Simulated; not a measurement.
# S7, revPBE: a self-consistent calculation at fixed positions

Program: an electronic-structure code (development build), plane waves with its own PAW datasets. The system is an isolated atom, molecule or cluster in a periodic box.

## Input

Lengths are in Å, energies in eV and positions fractional. Keys for the starting density, mixing and convergence are left out.

```yaml
crystal:
  lattice:
    - [14.795224, 0.0, 0.0]
    - [0.0, 14.787285, 0.0]
    - [0.0, 0.0, 14.804429]
  atoms:
    - { symbol: S, position: [0.498496983, 0.500079387, 0.502696198] }
    - { symbol: S, position: [0.499354073, 0.498648436, 0.368842693] }
    - { symbol: S, position: [0.630927846, 0.482024384, 0.500352021] }
    - { symbol: S, position: [0.500201394, 0.504002453, 0.631157307] }
    - { symbol: S, position: [0.369072154, 0.517518476, 0.499953318] }
    - { symbol: S, position: [0.482652759, 0.369270302, 0.504311635] }
    - { symbol: S, position: [0.52117898, 0.630729698, 0.503684184] }
kpoints:
  mp_grid: { grid: [1, 1, 1], shift: [0.0, 0.0, 0.0] }
magnetization:
  spin_polarized: false
scf:
  occupations: { method: fermi_dirac }
  lower_state_search: "off"
hamiltonian:
  pseudopotentials: { kind: paw }
  xc: revpbe
basis:
  ecutwfc: 420
```

## Result

- Free energy: -6323.2360 eV per cell, -903.3194 eV per atom (its zero depends on the PAW datasets)
- Energy extrapolated to zero smearing: -6323.2351 eV per cell
- Valence electrons: 42
- k-points at the start of the run: 1
- Spin: not polarised

Electrons near each atom are the smooth valence density's integral over a sphere (radii in Å: S 1.32). The spheres may overlap, only waves up to 11 Å⁻¹ are summed, and the values aren't ionic charges.

| Atom | Electrons |
|---|---|
| S 1 | 7.71 |
| S 2 | 5.33 |
| S 3 | 5.33 |
| S 4 | 5.46 |
| S 5 | 5.40 |
| S 6 | 5.38 |
| S 7 | 5.36 |

Long-wave Fourier components of the smooth valence density, as its integral over the cell times exp(-iG·r), in electrons:

| h k l | d, Å | Re | Im |
|---|---|---|---|
| 0 0 1 | 14.804 | -36.8 | 0.38 |
| 1 0 0 | 14.795 | -36.7 | 0.06 |
| 0 1 0 | 14.787 | -36.7 | 0.08 |
| 1 0 1 | 10.465 | 31.8 | -0.43 |
| 1 0 -1 | 10.465 | 31.8 | 0.30 |
| 0 1 1 | 10.462 | 31.7 | -0.33 |
| 0 1 -1 | 10.462 | 31.9 | 0.23 |
| 1 1 0 | 10.459 | 31.7 | -0.09 |
| 1 -1 0 | 10.459 | 31.9 | 0.05 |
| 1 1 1 | 8.542 | -27.0 | 0.31 |
| 1 1 -1 | 8.542 | -27.3 | -0.18 |
| 1 -1 1 | 8.542 | -27.4 | 0.27 |
| 1 -1 -1 | 8.542 | -27.2 | -0.30 |
| 0 0 2 | 7.402 | 25.0 | -0.71 |

This state isn't known to be the ground state.
